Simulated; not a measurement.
# Tb5O5Sb, a composed functional: a self-consistent calculation at fixed positions

Program: an electronic-structure code (development build), plane waves with its own PAW datasets. The cell is a known structure type with other elements put in, at an estimated volume. It was generated, and needn't be a real material.

## Input

Lengths are in Å, energies in eV and positions fractional. Keys for the starting density, mixing and convergence are left out.

```yaml
crystal:
  lattice:
    - [0.0, 4.67596203, 0.0]
    - [5.7064583, -2.33798102, 0.0]
    - [2.21768997, 0.0, -6.42607952]
  atoms:
    - { symbol: Tb, position: [0.307, 0.614, 0.853] }
    - { symbol: Tb, position: [0.693, 0.386, 0.147] }
    - { symbol: O, position: [0.1426, 0.2852, 0.1736] }
    - { symbol: O, position: [0.8574, 0.7148, 0.8264] }
    - { symbol: Sb, position: [0.0, 0.0, 0.0] }
    - { symbol: O, position: [0.1576, 0.3152, 0.686] }
    - { symbol: O, position: [0.8424, 0.6848, 0.314] }
    - { symbol: Tb, position: [0.0, 0.0, 0.5] }
    - { symbol: Tb, position: [0.286, 0.572, 0.346] }
    - { symbol: Tb, position: [0.714, 0.428, 0.654] }
    - { symbol: O, position: [0.5, 0.0, 0.0] }
kpoints:
  mp_grid: { grid: [4, 4, 3], shift: [0.0, 0.0, 0.5] }
magnetization:
  spin_polarized: false
scf:
  occupations: { method: fermi_dirac }
  lower_state_search: "off"
hamiltonian:
  pseudopotentials: { kind: paw }
  xc: { exchange: { rpbe: 0.45, slater: 0.55 }, correlation: pbesol }
basis:
  ecutwfc: 420
```

## Result

- Free energy: -58185.2241 eV per cell, -5289.5658 eV per atom (its zero depends on the PAW datasets)
- Energy extrapolated to zero smearing: -58183.5092 eV per cell
- Valence electrons: 140
- k-points at the start of the run: 17
- Spin: not polarised

Electrons near each atom are the smooth valence density's integral over a sphere (radii in Å: Tb 1.40, O 0.95, Sb 1.40). The spheres may overlap, only waves up to 11 Å⁻¹ are summed, and the values aren't ionic charges.

| Atom | Electrons |
|---|---|
| Tb 1 | 17.18 |
| Tb 2 | 17.18 |
| O 3 | 5.70 |
| O 4 | 5.70 |
| Sb 5 | 13.03 |
| O 6 | 5.67 |
| O 7 | 5.67 |
| Tb 8 | 17.06 |
| Tb 9 | 17.21 |
| Tb 10 | 17.21 |
| O 11 | 5.52 |

Long-wave Fourier components of the smooth valence density, as its integral over the cell times exp(-iG·r), in electrons:

| h k l | d, Å | Re | Im |
|---|---|---|---|
| 0 0 1 | 6.426 | 3.83 | 0.00 |
| 0 1 0 | 5.394 | -25.8 | 0.00 |
| 0 1 1 | 5.015 | -1.17 | 0.00 |
| 1 0 0 | 4.290 | 15.8 | 0.00 |
| 1 -1 0 | 4.290 | 15.8 | 0.00 |
| 1 0 1 | 3.803 | -10.5 | 0.00 |
| 1 -1 -1 | 3.803 | -10.5 | 0.00 |
| 0 1 -1 | 3.594 | 8.28 | 0.00 |
| 1 0 -1 | 3.372 | -8.56 | 0.00 |
| 1 -1 1 | 3.372 | -8.56 | 0.00 |
| 0 1 2 | 3.269 | 4.09 | 0.00 |
| 0 0 2 | 3.213 | -0.76 | 0.00 |
| 1 1 1 | 2.898 | 0.48 | 0.00 |
| 1 -2 -1 | 2.898 | 0.48 | 0.00 |

This state isn't known to be the ground state.
